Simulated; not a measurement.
# F6Cs2Cu, PBE: a self-consistent calculation at fixed positions

Program: an electronic-structure code (development build), plane waves with its own PAW datasets. The cell is a slab in vacuum. It was generated, and needn't be a real material.

## Input

Lengths are in Å, energies in eV and positions fractional. Keys for the starting density, mixing and convergence are left out.

```yaml
crystal:
  lattice:
    - [6.320415, 0.0, 0.0]
    - [-0.055984, -6.334199, 0.0]
    - [0.0, 0.0, 19.64907467]
  atoms:
    - { symbol: F, position: [0.794033, 0.815077, 0.56740966] }
    - { symbol: F, position: [0.403609, 0.407901, 0.56628032] }
    - { symbol: F, position: [0.102844, 0.082215, 0.43259035] }
    - { symbol: F, position: [0.424175, 0.779672, 0.56665677] }
    - { symbol: F, position: [0.57719, 0.576209, 0.48749579] }
    - { symbol: F, position: [0.811439, 0.396519, 0.56314733] }
    - { symbol: Cs, position: [0.096628, 0.586327, 0.45430358] }
    - { symbol: Cs, position: [0.602337, 0.081831, 0.44577719] }
    - { symbol: Cu, position: [0.585432, 0.586224, 0.5672674] }
kpoints:
  mp_grid: { grid: [3, 3, 1], shift: [0.0, 0.5, 0.0] }
magnetization:
  spin_polarized: false
scf:
  occupations: { method: fermi_dirac }
  lower_state_search: "off"
hamiltonian:
  pseudopotentials: { kind: paw }
  xc: pbe
efield:
  axis: 3
  dipole_correction: true
basis:
  ecutwfc: 420
```

## Result

- Free energy: -22813.3821 eV per cell, -2534.8202 eV per atom (its zero depends on the PAW datasets)
- Energy extrapolated to zero smearing: -22813.2805 eV per cell
- Valence electrons: 79
- k-points at the start of the run: 5
- Spin: not polarised

Electrons near each atom are the smooth valence density's integral over a sphere (radii in Å: F 0.96, Cs 1.40, Cu 1.40). The spheres may overlap, only waves up to 11 Å⁻¹ are summed, and the values aren't ionic charges.

| Atom | Electrons |
|---|---|
| F 1 | 6.58 |
| F 2 | 6.79 |
| F 3 | 6.59 |
| F 4 | 6.79 |
| F 5 | 6.90 |
| F 6 | 6.61 |
| Cs 7 | 6.67 |
| Cs 8 | 6.67 |
| Cu 9 | 22.33 |

Long-wave Fourier components of the smooth valence density, as its integral over the cell times exp(-iG·r), in electrons:

| h k l | d, Å | Re | Im |
|---|---|---|---|
| 0 0 1 | 19.649 | -72.6 | 10.3 |
| 0 0 2 | 9.825 | 55.1 | -18.5 |
| 0 0 3 | 6.550 | -30.5 | 22.9 |
| 0 1 0 | 6.334 | -21.6 | 13.7 |
| 1 0 0 | 6.320 | -22.1 | 13.8 |
| 0 1 1 | 6.029 | 13.2 | -23.8 |
| 0 1 -1 | 6.029 | 27.3 | -1.69 |
| 1 0 1 | 6.017 | 13.3 | -23.3 |
| 1 0 -1 | 6.017 | 27.6 | -2.29 |
| 0 1 2 | 5.324 | -4.05 | 29.7 |
| 0 1 -2 | 5.324 | -29.1 | -9.69 |
| 1 0 2 | 5.315 | -3.21 | 28.7 |
| 1 0 -2 | 5.315 | -28.7 | -8.79 |
| 0 0 4 | 4.912 | 4.62 | -22.7 |

This state isn't known to be the ground state.
